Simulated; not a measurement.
# NbCoSn, r2SCAN: a self-consistent calculation at fixed positions

Program: an electronic-structure code (development build), plane waves with its own PAW datasets. The cell is a crystal's, with a point defect. It was generated, and needn't be a real material.

## Input

Lengths are in Å, energies in eV and positions fractional. Keys for the starting density, mixing and convergence are left out.

```yaml
crystal:
  lattice:
    - [-0.005522, 3.00405, 2.990551]
    - [3.030082, -0.035501, 3.020531]
    - [3.023363, 3.02731, -0.028782]
  atoms:
    - { symbol: Nb, position: [0.352179, 0.535547, 0.603689] }
    - { symbol: Co, position: [0.209701, 0.304873, 0.268435] }
    - { symbol: Sn, position: [0.010902, 0.948031, 0.053966] }
kpoints:
  mp_grid: { grid: [5, 5, 5], shift: [0.5, 0.0, 0.0] }
magnetization:
  spin_polarized: false
scf:
  occupations: { method: fermi_dirac }
  lower_state_search: "off"
hamiltonian:
  pseudopotentials: { kind: paw }
  xc: r2scan
basis:
  ecutwfc: 500
```

## Result

- Free energy: -15732.9837 eV per cell, -5244.3279 eV per atom (its zero depends on the PAW datasets)
- Energy extrapolated to zero smearing: -15732.9798 eV per cell
- Valence electrons: 44
- k-points at the start of the run: 63
- Spin: not polarised

Electrons near each atom are the smooth valence density's integral over a sphere (radii in Å: Nb 1.40, Co 1.39, Sn 1.40). The spheres may overlap, only waves up to 11 Å⁻¹ are summed, and the values aren't ionic charges.

| Atom | Electrons |
|---|---|
| Nb 1 | 11.37 |
| Co 2 | 17.25 |
| Sn 3 | 12.66 |

Long-wave Fourier components of the smooth valence density, as the integral over the cell of the density times exp(-iG·r), in electrons:

| h k l | d, Å | Re | Im |
|---|---|---|---|
| 0 1 0 | 3.524 | -3.58 | -8.11 |
| 0 0 1 | 3.513 | 0.95 | -11.9 |
| 1 0 0 | 3.477 | 7.89 | -20.1 |
| 1 1 1 | 3.469 | 4.18 | 12.1 |
| 1 0 1 | 3.033 | 1.49 | -3.14 |
| 0 1 1 | 3.030 | 1.15 | 0.33 |
| 1 1 0 | 3.019 | 0.44 | 7.70 |
| 0 1 -1 | 2.161 | 18.2 | 2.93 |
| 1 -1 0 | 2.148 | 15.3 | 7.44 |
| 1 1 2 | 2.139 | 18.1 | -7.80 |
| 1 2 1 | 2.139 | 18.1 | -4.64 |
| 1 0 -1 | 2.138 | 14.8 | 9.34 |
| 2 1 1 | 2.119 | 17.9 | 3.08 |
| 1 -1 1 | 1.840 | 4.75 | -12.4 |

This state isn't known to be the ground state. Spin polarisation was switched off, and a magnetic state may lie much lower.
